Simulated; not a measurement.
# SnVFe2, a composed functional: a self-consistent calculation at fixed positions

Program: an electronic-structure code (development build), plane waves with its own PAW datasets. The cell is strained, with displaced atoms. It was generated, and needn't be a real material.

## Input

Lengths are in Å, energies in eV and positions fractional. Keys for the starting density, mixing and convergence are left out.

```yaml
crystal:
  lattice:
    - [-0.065757, 3.076866, 3.072802]
    - [2.948999, 0.027575, 2.97947]
    - [2.834792, 2.869326, 0.141783]
  atoms:
    - { symbol: Sn, position: [0.028166, 0.999053, 0.983408] }
    - { symbol: V, position: [0.529635, 0.476597, 0.471489] }
    - { symbol: Fe, position: [0.260224, 0.25, 0.248043] }
    - { symbol: Fe, position: [0.733763, 0.791698, 0.768818] }
kpoints:
  mp_grid: { grid: [5, 5, 6], shift: [0.0, 0.0, 0.5] }
magnetization:
  spin_polarized: false
scf:
  occupations: { method: fermi_dirac }
  lower_state_search: "off"
hamiltonian:
  pseudopotentials: { kind: paw }
  xc: { exchange: r2scan, correlation: pbe }
basis:
  ecutwfc: 500
```

## Result

- Free energy: -17924.2423 eV per cell, -4481.0606 eV per atom (its zero depends on the PAW datasets)
- Energy extrapolated to zero smearing: -17924.1611 eV per cell
- Valence electrons: 59
- k-points at the start of the run: 75
- Spin: not polarised

Electrons near each atom are the smooth valence density's integral over a sphere (radii in Å: Sn 1.40, V 1.40, Fe 1.40). The spheres may overlap, only waves up to 11 Å⁻¹ are summed, and the values aren't ionic charges.

| Atom | Electrons |
|---|---|
| Sn 1 | 12.84 |
| V 2 | 12.56 |
| Fe 3 | 16.23 |
| Fe 4 | 16.29 |

Long-wave Fourier components of the smooth valence density, as the integral over the cell of the density times exp(-iG·r), in electrons:

| h k l | d, Å | Re | Im |
|---|---|---|---|
| 1 0 0 | 3.540 | -2.08 | 0.05 |
| 1 1 1 | 3.437 | -2.74 | -1.43 |
| 0 1 0 | 3.397 | 3.27 | -1.72 |
| 0 0 1 | 3.223 | 1.57 | -0.76 |
| 1 0 1 | 2.948 | -6.56 | 0.14 |
| 1 1 0 | 2.948 | -6.51 | 0.86 |
| 0 1 1 | 2.920 | -6.20 | 7.65 |
| 2 1 1 | 2.173 | 29.8 | -4.33 |
| 1 -1 0 | 2.142 | 28.7 | -0.41 |
| 1 2 1 | 2.096 | 27.5 | -3.63 |
| 1 0 -1 | 2.054 | 27.6 | -2.34 |
| 1 1 2 | 2.013 | 26.8 | -1.63 |
| 0 1 -1 | 2.006 | 27.5 | -1.99 |
| 2 0 1 | 1.846 | 1.08 | -0.20 |

This state isn't known to be the ground state. Spin polarisation was switched off, and a magnetic state may lie much lower.
